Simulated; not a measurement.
# CoIn2, a composed functional: a self-consistent calculation at fixed positions

Program: an electronic-structure code (development build), plane waves with its own PAW datasets. The cell is a known structure type with other elements put in, then strained and with its atoms displaced. It was generated, and needn't be a real material.

## Input

Lengths are in Å, energies in eV and positions fractional. Keys for the starting density, mixing and convergence are left out.

```yaml
crystal:
  lattice:
    - [1.709506, 3.009887, -0.030409]
    - [-1.779123, 3.050081, -0.011669]
    - [-0.031312, -0.04059, 5.779437]
  atoms:
    - { symbol: Co, position: [0.970154, 0.011969, 0.972987] }
    - { symbol: In, position: [0.225846, 0.440963, 0.263158] }
    - { symbol: In, position: [0.619801, 0.751104, 0.749805] }
kpoints:
  mp_grid: { grid: [6, 6, 3], shift: [0.5, 0.5, 0.5] }
magnetization:
  spin_polarized: false
scf:
  occupations: { method: fermi_dirac }
  lower_state_search: "off"
hamiltonian:
  pseudopotentials: { kind: paw }
  xc: { exchange: r2scan, correlation: pbesol }
basis:
  ecutwfc: 500
```

## Result

- Free energy: -16375.2077 eV per cell, -5458.4026 eV per atom (its zero depends on the PAW datasets)
- Energy extrapolated to zero smearing: -16375.1557 eV per cell
- Valence electrons: 43
- k-points at the start of the run: 54
- Spin: not polarised

Electrons near each atom are the smooth valence density's integral over a sphere (radii in Å: Co 1.39, In 1.40). The spheres may overlap, only waves up to 11 Å⁻¹ are summed, and the values aren't ionic charges.

| Atom | Electrons |
|---|---|
| Co 1 | 16.99 |
| In 2 | 11.47 |
| In 3 | 11.71 |

Long-wave Fourier components of the smooth valence density, as its integral over the cell times exp(-iG·r), in electrons:

| h k l | d, Å | Re | Im |
|---|---|---|---|
| 0 0 1 | 5.779 | 14.5 | 2.70 |
| 0 1 0 | 3.053 | 5.74 | 3.97 |
| 1 1 0 | 3.029 | 3.68 | 2.54 |
| 1 0 0 | 2.993 | 8.16 | 0.06 |
| 0 0 2 | 2.889 | -2.85 | 5.35 |
| 0 1 1 | 2.703 | 3.12 | 7.80 |
| 1 1 -1 | 2.699 | 1.37 | 0.14 |
| 0 1 -1 | 2.697 | 21.4 | -9.05 |
| 1 0 -1 | 2.676 | 23.1 | 6.69 |
| 1 1 1 | 2.667 | 22.4 | 1.57 |
| 1 0 1 | 2.640 | -0.20 | -1.22 |
| 1 1 -2 | 2.106 | 16.5 | -2.51 |
| 0 1 2 | 2.101 | 14.6 | -1.38 |
| 1 0 -2 | 2.096 | 12.0 | -0.15 |

This state isn't known to be the ground state.
